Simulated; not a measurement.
# Zn2C2Br, r2SCAN: a self-consistent calculation at fixed positions

Program: an electronic-structure code (development build), plane waves with its own PAW datasets. The cell is a crystal's, with a point defect. It was generated, and needn't be a real material.

## Input

Lengths are in Å, energies in eV and positions fractional. Keys for the starting density, mixing and convergence are left out.

```yaml
crystal:
  lattice:
    - [6.783986, -0.046799, -0.024623]
    - [-0.023399, 3.365995, 0.043455]
    - [-0.012311, 0.043455, 3.322453]
  atoms:
    - { symbol: Zn, position: [0.254443, 0.500244, 0.517918] }
    - { symbol: Zn, position: [0.736117, 0.512936, 0.479619] }
    - { symbol: C, position: [0.015012, 0.986375, 0.016492] }
    - { symbol: C, position: [0.512237, 0.989458, 0.002171] }
    - { symbol: Br, position: [0.025731, 0.929665, 0.547473] }
kpoints:
  mp_grid: { grid: [3, 5, 5], shift: [0.0, 0.5, 0.0] }
magnetization:
  spin_polarized: false
scf:
  occupations: { method: fermi_dirac, width: 0.0364 }
  lower_state_search: "off"
hamiltonian:
  pseudopotentials: { kind: paw }
  xc: r2scan
basis:
  ecutwfc: 500
```

## Result

- Free energy: -9930.8342 eV per cell, -1986.1668 eV per atom (its zero depends on the PAW datasets)
- Energy extrapolated to zero smearing: -9930.8277 eV per cell
- Valence electrons: 39
- k-points at the start of the run: 38
- Spin: not polarised

Electrons near each atom are the smooth valence density's integral over a sphere (radii in Å: Zn 1.40, C 1.06, Br 1.40). The spheres may overlap, only waves up to 11 Å⁻¹ are summed, and the values aren't ionic charges.

| Atom | Electrons |
|---|---|
| Zn 1 | 11.34 |
| Zn 2 | 10.98 |
| C 3 | 4.40 |
| C 4 | 3.04 |
| Br 5 | 7.73 |

Long-wave Fourier components of the smooth valence density, as its integral over the cell times exp(-iG·r), in electrons:

| h k l | d, Å | Re | Im |
|---|---|---|---|
| 1 0 0 | 6.783 | 4.36 | -1.01 |
| 2 0 0 | 3.392 | -9.50 | -2.99 |
| 0 1 0 | 3.365 | -9.62 | 2.53 |
| 0 0 1 | 3.322 | -15.4 | 0.48 |
| 1 -1 0 | 3.031 | 4.02 | -1.57 |
| 1 1 0 | 2.998 | 3.04 | 0.75 |
| 1 0 -1 | 2.991 | -3.52 | -0.20 |
| 1 0 1 | 2.975 | 0.74 | 1.02 |
| 2 -1 0 | 2.405 | 18.8 | -0.45 |
| 0 1 1 | 2.395 | 16.4 | -0.73 |
| 2 0 -1 | 2.381 | 16.3 | 0.48 |
| 2 1 0 | 2.373 | 19.2 | 0.13 |
| 2 0 1 | 2.365 | 16.0 | 1.16 |
| 0 1 -1 | 2.334 | 16.3 | -1.33 |

This state isn't known to be the ground state.
